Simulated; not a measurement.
# FeBe15S16, r2SCAN: a self-consistent calculation at fixed positions

Program: an electronic-structure code (development build), plane waves with its own PAW datasets. The cell is a crystal's, with a point defect. It was generated, and needn't be a real material.

## Input

Lengths are in Å, energies in eV and positions fractional. Keys for the starting density, mixing and convergence are left out.

```yaml
crystal:
  lattice:
    - [-4.88538253, 4.88538253, 4.88538253]
    - [4.88538253, -4.88538253, 4.88538253]
    - [4.88538253, 4.88538253, -4.88538253]
  atoms:
    - { symbol: Fe, position: [0.0, 0.0, 0.0], spin: 4.0 }
    - { symbol: Be, position: [0.0, 0.25, 0.75] }
    - { symbol: Be, position: [0.0, 0.5, 0.5] }
    - { symbol: Be, position: [0.0, 0.75, 0.25] }
    - { symbol: Be, position: [0.25, 0.0, 0.75] }
    - { symbol: Be, position: [0.25, 0.25, 0.5] }
    - { symbol: Be, position: [0.25, 0.5, 0.25] }
    - { symbol: Be, position: [0.25, 0.75, 0.0] }
    - { symbol: Be, position: [0.5, 0.0, 0.5] }
    - { symbol: Be, position: [0.5, 0.25, 0.25] }
    - { symbol: Be, position: [0.5, 0.5, 0.0] }
    - { symbol: Be, position: [0.5, 0.75, 0.75] }
    - { symbol: Be, position: [0.75, 0.0, 0.25] }
    - { symbol: Be, position: [0.75, 0.25, 0.0] }
    - { symbol: Be, position: [0.75, 0.5, 0.75] }
    - { symbol: Be, position: [0.75, 0.75, 0.5] }
    - { symbol: S, position: [0.25, 0.25, 0.25] }
    - { symbol: S, position: [0.25, 0.5, 0.0] }
    - { symbol: S, position: [0.25, 0.75, 0.75] }
    - { symbol: S, position: [0.25, 0.0, 0.5] }
    - { symbol: S, position: [0.5, 0.25, 0.0] }
    - { symbol: S, position: [0.5, 0.5, 0.75] }
    - { symbol: S, position: [0.5, 0.75, 0.5] }
    - { symbol: S, position: [0.5, 0.0, 0.25] }
    - { symbol: S, position: [0.75, 0.25, 0.75] }
    - { symbol: S, position: [0.75, 0.5, 0.5] }
    - { symbol: S, position: [0.75, 0.75, 0.25] }
    - { symbol: S, position: [0.75, 0.0, 0.0] }
    - { symbol: S, position: [0.0, 0.25, 0.5] }
    - { symbol: S, position: [0.0, 0.5, 0.25] }
    - { symbol: S, position: [0.0, 0.75, 0.0] }
    - { symbol: S, position: [0.0, 0.0, 0.75] }
kpoints:
  mp_grid: { grid: [3, 3, 3], shift: [0.5, 0.5, 0.5] }
magnetization:
  spin_polarized: true
scf:
  occupations: { method: fermi_dirac, width: 0.0337 }
hamiltonian:
  pseudopotentials: { kind: paw }
  xc: r2scan
basis:
  ecutwfc: 500
```

## Result

- Free energy: -20415.3229 eV per cell, -637.9788 eV per atom (its zero depends on the PAW datasets)
- Energy extrapolated to zero smearing: -20415.3229 eV per cell
- Valence electrons: 142
- k-points at the start of the run: 14 (the crystal's symmetry wasn't imposed)
- Spin: collinear
- Total spin moment of the cell: about 4.0 μB

Electrons near each atom are the smooth valence density's integral over a sphere (radii in Å: Fe 1.40, Be 1.31, S 1.32). The spheres may overlap, only waves up to 11 Å⁻¹ are summed, and the values aren't ionic charges. The spin moments are the program's own, from other spheres that don't overlap.

| Atom | Electrons | Spin moment, μB |
|---|---|---|
| Fe 1 | 16.40 | 2.90 |
| Be 2 | 2.33 | 0.00 |
| Be 3 | 2.33 | 0.00 |
| Be 4 | 2.33 | 0.00 |
| Be 5 | 2.32 | 0.01 |
| Be 6 | 2.33 | 0.00 |
| Be 7 | 2.32 | 0.01 |
| Be 8 | 2.33 | 0.00 |
| Be 9 | 2.32 | 0.00 |
| Be 10 | 2.33 | 0.00 |
| Be 11 | 2.33 | 0.00 |
| Be 12 | 2.33 | 0.00 |
| Be 13 | 2.32 | 0.01 |
| Be 14 | 2.33 | 0.00 |
| Be 15 | 2.32 | 0.01 |
| Be 16 | 2.33 | 0.00 |
| S 17 | 5.72 | 0.06 |
| S 18 | 5.60 | 0.00 |
| S 19 | 5.60 | 0.00 |
| S 20 | 5.60 | 0.01 |
| S 21 | 5.60 | 0.00 |
| S 22 | 5.60 | 0.00 |
| S 23 | 5.60 | 0.01 |
| S 24 | 5.60 | 0.01 |
| S 25 | 5.60 | 0.01 |
| S 26 | 5.60 | 0.00 |
| S 27 | 5.60 | 0.00 |
| S 28 | 5.72 | 0.06 |
| S 29 | 5.60 | 0.00 |
| S 30 | 5.60 | 0.00 |
| S 31 | 5.72 | 0.06 |
| S 32 | 5.72 | 0.06 |

Long-wave Fourier components of the smooth valence density, as its integral over the cell times exp(-iG·r), in electrons:

| h k l | d, Å | Re | Im |
|---|---|---|---|
| 0 0 1 | 6.909 | 13.3 | 0.00 |
| 0 1 0 | 6.909 | 13.3 | 0.00 |
| 0 1 -1 | 6.909 | 13.3 | 0.00 |
| 1 0 0 | 6.909 | 13.3 | 0.00 |
| 1 0 -1 | 6.909 | 13.3 | 0.00 |
| 1 -1 0 | 6.909 | 13.3 | 0.00 |
| 1 1 -1 | 4.885 | 12.6 | 0.00 |
| 1 -1 1 | 4.885 | 12.6 | 0.00 |
| 1 -1 -1 | 4.885 | 12.6 | 0.00 |
| 0 1 1 | 3.989 | 12.0 | 0.02 |
| 0 1 -2 | 3.989 | 12.0 | 0.00 |
| 0 2 -1 | 3.989 | 12.0 | -0.02 |
| 1 0 1 | 3.989 | 12.0 | 0.00 |
| 1 0 -2 | 3.989 | 12.0 | 0.02 |

This state isn't known to be the ground state.
